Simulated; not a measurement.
# VCa2N2, a composed functional: a self-consistent calculation at fixed positions

Program: an electronic-structure code (development build), plane waves with its own PAW datasets. The cell is a known structure type with other elements put in, at an estimated volume. It was generated, and needn't be a real material.

## Input

Lengths are in Å, energies in eV and positions fractional. Keys for the starting density, mixing and convergence are left out.

```yaml
crystal:
  lattice:
    - [0.0, 3.615083, 0.0]
    - [3.615083, 0.0, 0.0]
    - [1.807542, 1.807542, -6.384932]
  atoms:
    - { symbol: V, position: [0.0, 0.0, 0.0], spin: 2.0 }
    - { symbol: Ca, position: [0.336, 0.336, 0.328] }
    - { symbol: Ca, position: [0.664, 0.664, 0.672] }
    - { symbol: "N", position: [0.1455, 0.1455, 0.709] }
    - { symbol: "N", position: [0.8545, 0.8545, 0.291] }
kpoints:
  mp_grid: { grid: [3, 3, 2], shift: [0, 0, 0] }
magnetization:
  spin_polarized: true
scf:
  occupations: { method: fermi_dirac }
hamiltonian:
  pseudopotentials: { kind: paw }
  xc: { preset: r2scan0, exx: 0.063 }
basis:
  ecutwfc: 500
```

## Result

The hybrid ran on the mesh above. Its free energy and density were then corrected to a 5×5×3 mesh, by adding the change that an r2SCAN run showed between the two meshes.

- Free energy: -7333.9808 eV per cell, -1466.7962 eV per atom (its zero depends on the PAW datasets)
- Valence electrons: 43
- k-points at the start of the run: 8
- Spin: collinear
- Total spin moment of the cell: about 1.4 μB

Electrons near each atom are the smooth valence density's integral over a sphere (radii in Å: V 1.40, Ca 1.40, N 1.02). The spheres may overlap, only waves up to 11 Å⁻¹ are summed, and the values aren't ionic charges. The spin moments are the program's own, from other spheres that don't overlap.

| Atom | Electrons | Spin moment, μB |
|---|---|---|
| V 1 | 12.58 | 1.14 |
| Ca 2 | 8.54 | 0.01 |
| Ca 3 | 8.54 | 0.01 |
| N 4 | 4.88 | -0.08 |
| N 5 | 4.88 | -0.08 |

Long-wave Fourier components of the smooth valence density, as its integral over the cell times exp(-iG·r), in electrons:

| h k l | d, Å | Re | Im |
|---|---|---|---|
| 0 0 1 | 6.385 | 1.16 | 0.00 |
| 0 1 0 | 3.478 | 7.40 | 0.00 |
| 1 0 0 | 3.478 | 7.40 | 0.00 |
| 0 1 1 | 3.478 | 7.40 | 0.00 |
| 1 0 1 | 3.478 | 7.40 | 0.00 |
| 0 0 2 | 3.192 | -4.57 | 0.00 |
| 0 1 2 | 2.755 | 12.2 | 0.00 |
| 0 1 -1 | 2.755 | 12.2 | 0.00 |
| 1 0 2 | 2.755 | 12.2 | 0.00 |
| 1 0 -1 | 2.755 | 12.2 | 0.00 |
| 1 1 1 | 2.556 | 23.0 | 0.00 |
| 1 -1 0 | 2.556 | 23.0 | 0.00 |
| 1 1 0 | 2.373 | 1.10 | 0.00 |
| 1 1 2 | 2.373 | 1.09 | 0.00 |

This state isn't known to be the ground state. A hybrid can settle in a wrong state on a partly filled d or f shell, so these values are doubtful.
